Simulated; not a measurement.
# DyHf, a composed functional: a self-consistent calculation at fixed positions

Program: an electronic-structure code (development build), plane waves with its own PAW datasets. The cell is a known structure type with other elements put in, at an estimated volume. It was generated, and needn't be a real material.

## Input

Lengths are in Å, energies in eV and positions fractional. Keys for the starting density, mixing and convergence are left out.

```yaml
crystal:
  lattice:
    - [0.0, 3.00962645, 3.00962645]
    - [3.00962645, 0.0, 3.00962645]
    - [3.00962645, 3.00962645, 0.0]
  atoms:
    - { symbol: Dy, position: [0.0, 0.0, 0.0] }
    - { symbol: Hf, position: [0.5, 0.5, 0.5] }
kpoints:
  mp_grid: { grid: [5, 5, 5], shift: [0.0, 0.0, 0.0] }
magnetization:
  spin_polarized: false
scf:
  occupations: { method: fermi_dirac }
  lower_state_search: standard
hamiltonian:
  pseudopotentials: { kind: paw }
  xc: { exchange: r2scan, correlation: pbesol }
basis:
  ecutwfc: 500
```

## Result

- Free energy: -26367.1328 eV per cell, -13183.5664 eV per atom (its zero depends on the PAW datasets)
- Energy extrapolated to zero smearing: -26366.9766 eV per cell
- Valence electrons: 46
- k-points at the start of the run: 63 (the crystal's symmetry wasn't imposed)
- Spin: not polarised

Electrons near each atom are the smooth valence density's integral over a sphere (radii in Å: Dy 1.40, Hf 1.40). The spheres may overlap, only waves up to 11 Å⁻¹ are summed, and the values aren't ionic charges.

| Atom | Electrons |
|---|---|
| Dy 1 | 18.05 |
| Hf 2 | 23.96 |

Long-wave Fourier components of the smooth valence density, as its integral over the cell times exp(-iG·r), in electrons:

| h k l | d, Å | Re | Im |
|---|---|---|---|
| 0 1 0 | 3.475 | -5.06 | 0.00 |
| 1 0 0 | 3.475 | -5.06 | 0.00 |
| 0 0 1 | 3.475 | -5.06 | 0.00 |
| 1 1 1 | 3.475 | -5.06 | 0.00 |
| 0 1 1 | 3.010 | 29.9 | 0.00 |
| 1 0 1 | 3.010 | 29.9 | 0.00 |
| 1 1 0 | 3.010 | 29.9 | 0.00 |
| 0 1 -1 | 2.128 | 22.4 | 0.00 |
| 1 0 -1 | 2.128 | 22.4 | 0.00 |
| 1 1 2 | 2.128 | 22.4 | 0.00 |
| 1 2 1 | 2.128 | 22.4 | 0.00 |
| 1 -1 0 | 2.128 | 22.4 | 0.00 |
| 2 1 1 | 2.128 | 22.4 | 0.00 |
| 0 2 1 | 1.815 | -3.21 | 0.00 |

This state isn't known to be the ground state.
